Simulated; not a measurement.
# S2F2Nd2, r2SCAN: a self-consistent calculation at fixed positions

Program: an electronic-structure code (development build), plane waves with its own PAW datasets. The cell is strained, with displaced atoms. It was generated, and needn't be a real material.

## Input

Lengths are in Å, energies in eV and positions fractional. Keys for the starting density, mixing and convergence are left out.

```yaml
crystal:
  lattice:
    - [4.049867, 0.005642, 0.068302]
    - [0.005642, 3.974888, 0.00765]
    - [0.119922, 0.013432, 6.991405]
  atoms:
    - { symbol: S, position: [0.251274, 0.230805, 0.643872] }
    - { symbol: S, position: [0.721601, 0.750547, 0.357477] }
    - { symbol: F, position: [0.746205, 0.241703, 0.987063] }
    - { symbol: F, position: [0.256752, 0.741413, 0.009594] }
    - { symbol: Nd, position: [0.235118, 0.230361, 0.212315] }
    - { symbol: Nd, position: [0.766638, 0.755691, 0.768709] }
kpoints:
  mp_grid: { grid: [5, 5, 3], shift: [0.0, 0.0, 0.5] }
magnetization:
  spin_polarized: false
scf:
  occupations: { method: fermi_dirac }
  lower_state_search: standard
hamiltonian:
  pseudopotentials: { kind: paw }
  xc: r2scan
basis:
  ecutwfc: 500
```

## Result

- Free energy: -18129.5162 eV per cell, -3021.5860 eV per atom (its zero depends on the PAW datasets)
- Energy extrapolated to zero smearing: -18129.1258 eV per cell
- Valence electrons: 54
- k-points at the start of the run: 38
- Spin: not polarised

Electrons near each atom are the smooth valence density's integral over a sphere (radii in Å: S 1.32, F 0.96, Nd 1.40). The spheres may overlap, only waves up to 11 Å⁻¹ are summed, and the values aren't ionic charges.

| Atom | Electrons |
|---|---|
| S 1 | 5.38 |
| S 2 | 5.37 |
| F 3 | 6.75 |
| F 4 | 6.75 |
| Nd 5 | 11.35 |
| Nd 6 | 11.36 |

Long-wave Fourier components of the smooth valence density, as the integral over the cell of the density times exp(-iG·r), in electrons:

| h k l | d, Å | Re | Im |
|---|---|---|---|
| 0 0 1 | 6.988 | 10.9 | 0.41 |
| 1 0 0 | 4.048 | 0.61 | -0.06 |
| 0 1 0 | 3.975 | 1.86 | 0.09 |
| 1 0 1 | 3.556 | -10.5 | -0.34 |
| 0 0 2 | 3.494 | -4.31 | -1.46 |
| 0 1 1 | 3.461 | -8.86 | -1.20 |
| 1 0 -1 | 3.452 | 10.7 | -1.45 |
| 0 1 -1 | 3.450 | 8.80 | -0.63 |
| 1 1 0 | 2.840 | -6.06 | -0.69 |
| 1 -1 0 | 2.832 | 6.22 | 0.20 |
| 1 0 2 | 2.691 | -10.8 | -0.89 |
| 1 1 1 | 2.656 | 8.84 | 0.52 |
| 1 -1 1 | 2.644 | -10.1 | 0.51 |
| 0 1 2 | 2.629 | -7.11 | -0.83 |

This state isn't known to be the ground state. Spin polarisation was switched off, and a magnetic state may lie much lower.
